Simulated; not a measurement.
# Co4P4, PBE: a self-consistent calculation at fixed positions

Program: an electronic-structure code (development build), plane waves with its own PAW datasets. The cell is a known structure type with other elements put in, then strained and with its atoms displaced. It was generated, and needn't be a real material.

## Input

Lengths are in Å, energies in eV and positions fractional. Keys for the starting density, mixing and convergence are left out.

```yaml
crystal:
  lattice:
    - [5.661457, 0.005319, -0.012103]
    - [0.004796, 5.108403, -0.033202]
    - [-0.007131, -0.021695, 3.35311]
  atoms:
    - { symbol: Co, position: [0.206168, 0.988248, 0.309743] }
    - { symbol: Co, position: [0.769502, 0.987407, 0.730741] }
    - { symbol: Co, position: [0.764115, 0.519968, 0.770272] }
    - { symbol: Co, position: [0.231778, 0.493677, 0.256612] }
    - { symbol: P, position: [0.606781, 0.235395, 0.263366] }
    - { symbol: P, position: [0.399509, 0.770014, 0.771017] }
    - { symbol: P, position: [0.105375, 0.270348, 0.778373] }
    - { symbol: P, position: [0.902887, 0.777402, 0.285486] }
kpoints:
  mp_grid: { grid: [3, 4, 5], shift: [0.0, 0.5, 0.5] }
magnetization:
  spin_polarized: false
scf:
  occupations: { method: fermi_dirac, width: 0.0191 }
  lower_state_search: "off"
hamiltonian:
  pseudopotentials: { kind: paw }
  xc: pbe
basis:
  ecutwfc: 420
```

## Result

- Free energy: -23530.0497 eV per cell, -2941.2562 eV per atom (its zero depends on the PAW datasets)
- Energy extrapolated to zero smearing: -23530.0436 eV per cell
- Valence electrons: 88
- k-points at the start of the run: 30
- Spin: not polarised

Electrons near each atom are the smooth valence density's integral over a sphere (radii in Å: Co 1.39, P 1.39). The spheres may overlap, only waves up to 11 Å⁻¹ are summed, and the values aren't ionic charges.

| Atom | Electrons |
|---|---|
| Co 1 | 17.63 |
| Co 2 | 17.70 |
| Co 3 | 17.26 |
| Co 4 | 17.42 |
| P 5 | 4.70 |
| P 6 | 4.77 |
| P 7 | 5.19 |
| P 8 | 5.68 |

Long-wave Fourier components of the smooth valence density, as its integral over the cell times exp(-iG·r), in electrons:

| h k l | d, Å | Re | Im |
|---|---|---|---|
| 1 0 0 | 5.661 | 9.33 | 0.48 |
| 0 1 0 | 5.108 | 0.94 | 3.61 |
| 1 1 0 | 3.796 | -0.02 | 1.44 |
| 1 -1 0 | 3.789 | 4.67 | 0.37 |
| 0 0 1 | 3.353 | -5.40 | 0.73 |
| 1 0 -1 | 2.890 | 42.5 | 6.39 |
| 1 0 1 | 2.880 | -45.4 | 2.28 |
| 2 0 0 | 2.831 | -44.5 | -4.17 |
| 0 1 -1 | 2.820 | -4.98 | -1.07 |
| 0 1 1 | 2.787 | -9.23 | 0.02 |
| 0 2 0 | 2.554 | 41.1 | 2.47 |
| 1 1 -1 | 2.529 | -6.33 | 4.36 |
| 1 -1 1 | 2.519 | -3.14 | 2.55 |
| 1 -1 -1 | 2.503 | 0.77 | 0.12 |

This state isn't known to be the ground state.
